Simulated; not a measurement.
# Fe5Y, a composed functional: a self-consistent calculation at fixed positions

Program: an electronic-structure code (development build), plane waves with its own PAW datasets. The cell matches entry 1522576 of the Crystallography Open Database, at 0.991 times its volume per atom.

## Input

Lengths are in Å, energies in eV and positions fractional. Keys for the starting density, mixing and convergence are left out.

```yaml
crystal:
  lattice:
    - [4.85494264, 0.0, 0.0]
    - [-2.42747132, 4.20449996, 0.0]
    - [0.0, 0.0, 4.04744705]
  atoms:
    - { symbol: Fe, position: [0.5, 0.0, 0.5] }
    - { symbol: Fe, position: [0.5, 0.5, 0.5] }
    - { symbol: Fe, position: [0.0, 0.5, 0.5] }
    - { symbol: "Y", position: [0.0, 0.0, 0.0] }
    - { symbol: Fe, position: [0.3333, 0.6667, 0.0] }
    - { symbol: Fe, position: [0.6666, 0.3333, 0.0] }
kpoints:
  mp_grid: { grid: [4, 4, 5], shift: [0.0, 0.0, 0.0] }
magnetization:
  spin_polarized: false
scf:
  occupations: { method: fermi_dirac, width: 0.0634 }
  lower_state_search: "off"
hamiltonian:
  pseudopotentials: { kind: paw }
  xc: { exchange: { slater: 0.31, b88: 0.69 }, correlation: lyp }
basis:
  ecutwfc: 420
```

## Result

- Free energy: -26103.3686 eV per cell, -4350.5614 eV per atom (its zero depends on the PAW datasets)
- Energy extrapolated to zero smearing: -26103.2451 eV per cell
- Valence electrons: 91
- k-points at the start of the run: 21
- Spin: not polarised

Electrons near each atom are the smooth valence density's integral over a sphere (radii in Å: Fe 1.40, Y 1.40). The spheres may overlap, only waves up to 11 Å⁻¹ are summed, and the values aren't ionic charges.

| Atom | Electrons |
|---|---|
| Fe 1 | 16.06 |
| Fe 2 | 16.06 |
| Fe 3 | 16.06 |
| Y 4 | 9.07 |
| Fe 5 | 16.02 |
| Fe 6 | 16.02 |

Long-wave Fourier components of the smooth valence density, as its integral over the cell times exp(-iG·r), in electrons:

| h k l | d, Å | Re | Im |
|---|---|---|---|
| 1 0 0 | 4.205 | -19.4 | 0.00 |
| 1 -1 0 | 4.205 | -19.4 | 0.00 |
| 0 1 0 | 4.205 | -19.4 | 0.00 |
| 0 0 1 | 4.047 | -6.09 | 0.00 |
| 1 0 1 | 2.916 | 5.08 | 0.00 |
| 1 0 -1 | 2.916 | 5.08 | 0.00 |
| 1 -1 1 | 2.916 | 5.08 | 0.00 |
| 1 -1 -1 | 2.916 | 5.08 | 0.00 |
| 0 1 1 | 2.916 | 5.09 | 0.00 |
| 0 1 -1 | 2.916 | 5.09 | 0.00 |
| 2 -1 0 | 2.428 | 13.8 | 0.01 |
| 1 1 0 | 2.428 | 13.8 | 0.01 |
| 1 -2 0 | 2.428 | 13.8 | 0.01 |
| 2 0 0 | 2.102 | 20.6 | -0.01 |

This state isn't known to be the ground state.
